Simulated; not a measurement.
# Mo12P4, PBE: a self-consistent calculation at fixed positions

Program: an electronic-structure code (development build), plane waves with its own PAW datasets. The cell is a crystal's, with a point defect. It was generated, and needn't be a real material.

## Input

Lengths are in Å, energies in eV and positions fractional. Keys for the starting density, mixing and convergence are left out.

```yaml
crystal:
  lattice:
    - [-0.022317, 0.130952, 4.974605]
    - [4.926472, -4.807415, 2.331758]
    - [4.995162, 4.853789, -2.377054]
  atoms:
    - { symbol: Mo, position: [0.365724, 0.999087, 0.184466] }
    - { symbol: Mo, position: [0.636204, 0.183232, 0.007158] }
    - { symbol: Mo, position: [0.16088, 0.000105, 0.813886] }
    - { symbol: Mo, position: [0.820612, 0.820277, 0.997745] }
    - { symbol: Mo, position: [0.573725, 0.995343, 0.593401] }
    - { symbol: Mo, position: [0.451043, 0.59518, 0.003171] }
    - { symbol: P, position: [0.954223, 0.008893, 0.399448] }
    - { symbol: Mo, position: [0.02466, 0.410012, 0.998288] }
    - { symbol: Mo, position: [0.488694, 0.34991, 0.354673] }
    - { symbol: Mo, position: [0.148553, 0.34907, 0.649782] }
    - { symbol: Mo, position: [0.497381, 0.643563, 0.646174] }
    - { symbol: Mo, position: [0.865886, 0.649826, 0.351413] }
    - { symbol: P, position: [0.005956, 0.292806, 0.287958] }
    - { symbol: P, position: [0.703278, 0.296533, 0.705788] }
    - { symbol: Mo, position: [0.000452, 0.717774, 0.706158] }
    - { symbol: P, position: [0.283181, 0.72259, 0.298941] }
kpoints:
  mp_grid: { grid: [4, 3, 3], shift: [0.0, 0.0, 0.5] }
magnetization:
  spin_polarized: false
scf:
  occupations: { method: fermi_dirac }
  lower_state_search: "off"
hamiltonian:
  pseudopotentials: { kind: paw }
  xc: pbe
basis:
  ecutwfc: 420
```

## Result

- Free energy: -62494.8484 eV per cell, -3905.9280 eV per atom (its zero depends on the PAW datasets)
- Energy extrapolated to zero smearing: -62494.6423 eV per cell
- Valence electrons: 188
- k-points at the start of the run: 19
- Spin: not polarised

Electrons near each atom are the smooth valence density's integral over a sphere (radii in Å: Mo 1.40, P 1.39). The spheres may overlap, only waves up to 11 Å⁻¹ are summed, and the values aren't ionic charges.

| Atom | Electrons |
|---|---|
| Mo 1 | 12.81 |
| Mo 2 | 12.78 |
| Mo 3 | 12.86 |
| Mo 4 | 12.84 |
| Mo 5 | 12.87 |
| Mo 6 | 12.80 |
| P 7 | 4.63 |
| Mo 8 | 12.83 |
| Mo 9 | 12.78 |
| Mo 10 | 12.81 |
| Mo 11 | 12.97 |
| Mo 12 | 12.87 |
| P 13 | 5.24 |
| P 14 | 5.29 |
| Mo 15 | 13.53 |
| P 16 | 5.18 |

Long-wave Fourier components of the smooth valence density, as its integral over the cell times exp(-iG·r), in electrons:

| h k l | d, Å | Re | Im |
|---|---|---|---|
| 0 0 1 | 7.000 | 9.29 | 12.1 |
| 0 1 0 | 6.931 | -4.07 | 8.39 |
| 0 1 1 | 4.960 | -2.85 | 0.20 |
| 0 1 -1 | 4.891 | 12.1 | -4.21 |
| 1 0 0 | 4.529 | -5.52 | -0.31 |
| 1 0 -1 | 4.460 | -1.31 | -9.12 |
| 1 1 0 | 4.426 | -15.2 | 7.67 |
| 1 1 -1 | 4.338 | 6.20 | -7.09 |
| 0 0 2 | 3.500 | 3.97 | -10.4 |
| 0 2 0 | 3.466 | -0.36 | -1.65 |
| 1 0 1 | 3.370 | 9.51 | 12.0 |
| 1 -1 0 | 3.369 | 1.60 | -5.68 |
| 1 -1 -1 | 3.352 | 8.85 | -1.37 |
| 1 1 1 | 3.338 | 7.16 | 0.07 |

This state isn't known to be the ground state.
